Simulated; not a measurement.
# NTm, HSE06: a self-consistent calculation at fixed positions

Program: an electronic-structure code (development build), plane waves with its own PAW datasets. The cell is a known structure type with other elements put in, at an estimated volume. It was generated, and needn't be a real material.

## Input

Lengths are in Å, energies in eV and positions fractional. Keys for the starting density, mixing and convergence are left out.

```yaml
crystal:
  lattice:
    - [0.0, 2.432339, 2.432339]
    - [2.432339, 0.0, 2.432339]
    - [2.432339, 2.432339, 0.0]
  atoms:
    - { symbol: "N", position: [0.0, 0.0, 0.0] }
    - { symbol: Tm, position: [0.5, 0.5, 0.5], spin: 1.4 }
  symmetry: { detect: false, time_reversal: true }
kpoints:
  mp_grid: { grid: [4, 4, 4], shift: [0, 0, 0] }
magnetization:
  spin_polarized: true
scf:
  occupations: { method: fermi_dirac }
hamiltonian:
  pseudopotentials: { kind: paw }
  xc: hse06
basis:
  ecutwfc: 420
```

## Result

The hybrid ran on the mesh above. Its free energy and density were then corrected to a 6×6×6 mesh, by adding the change that a PBE run showed between the two meshes.

- Free energy: -13298.0741 eV per cell, -6649.0371 eV per atom (its zero depends on the PAW datasets)
- Valence electrons: 28
- k-points at the start of the run: 36
- Spin: collinear
- Total spin moment of the cell: about 2.1 μB

Electrons near each atom are the smooth valence density's integral over a sphere (radii in Å: N 1.02, Tm 1.40). The spheres may overlap, only waves up to 11 Å⁻¹ are summed, and the values aren't ionic charges. The spin moments are the program's own, from other spheres that don't overlap.

| Atom | Electrons | Spin moment, μB |
|---|---|---|
| N 1 | 4.84 | 0.00 |
| Tm 2 | 20.80 | 1.99 |

Long-wave Fourier components of the smooth valence density, as its integral over the cell times exp(-iG·r), in electrons:

| h k l | d, Å | Re | Im |
|---|---|---|---|
| 0 0 1 | 2.809 | -11.6 | 0.00 |
| 0 1 0 | 2.809 | -11.6 | 0.00 |
| 1 0 0 | 2.809 | -11.6 | 0.00 |
| 1 1 1 | 2.809 | -11.6 | 0.00 |
| 0 1 1 | 2.432 | 16.4 | 0.00 |
| 1 0 1 | 2.432 | 16.4 | 0.00 |
| 1 1 0 | 2.432 | 16.4 | 0.00 |
| 0 1 -1 | 1.720 | 11.1 | 0.00 |
| 1 0 -1 | 1.720 | 11.1 | 0.00 |
| 1 1 2 | 1.720 | 11.1 | 0.00 |
| 1 2 1 | 1.720 | 11.1 | 0.00 |
| 1 -1 0 | 1.720 | 11.1 | 0.00 |
| 2 1 1 | 1.720 | 11.1 | 0.00 |
| 0 1 2 | 1.467 | -6.89 | 0.00 |

This state isn't known to be the ground state. A hybrid can settle in a wrong state on a partly filled d or f shell, so these values are doubtful.
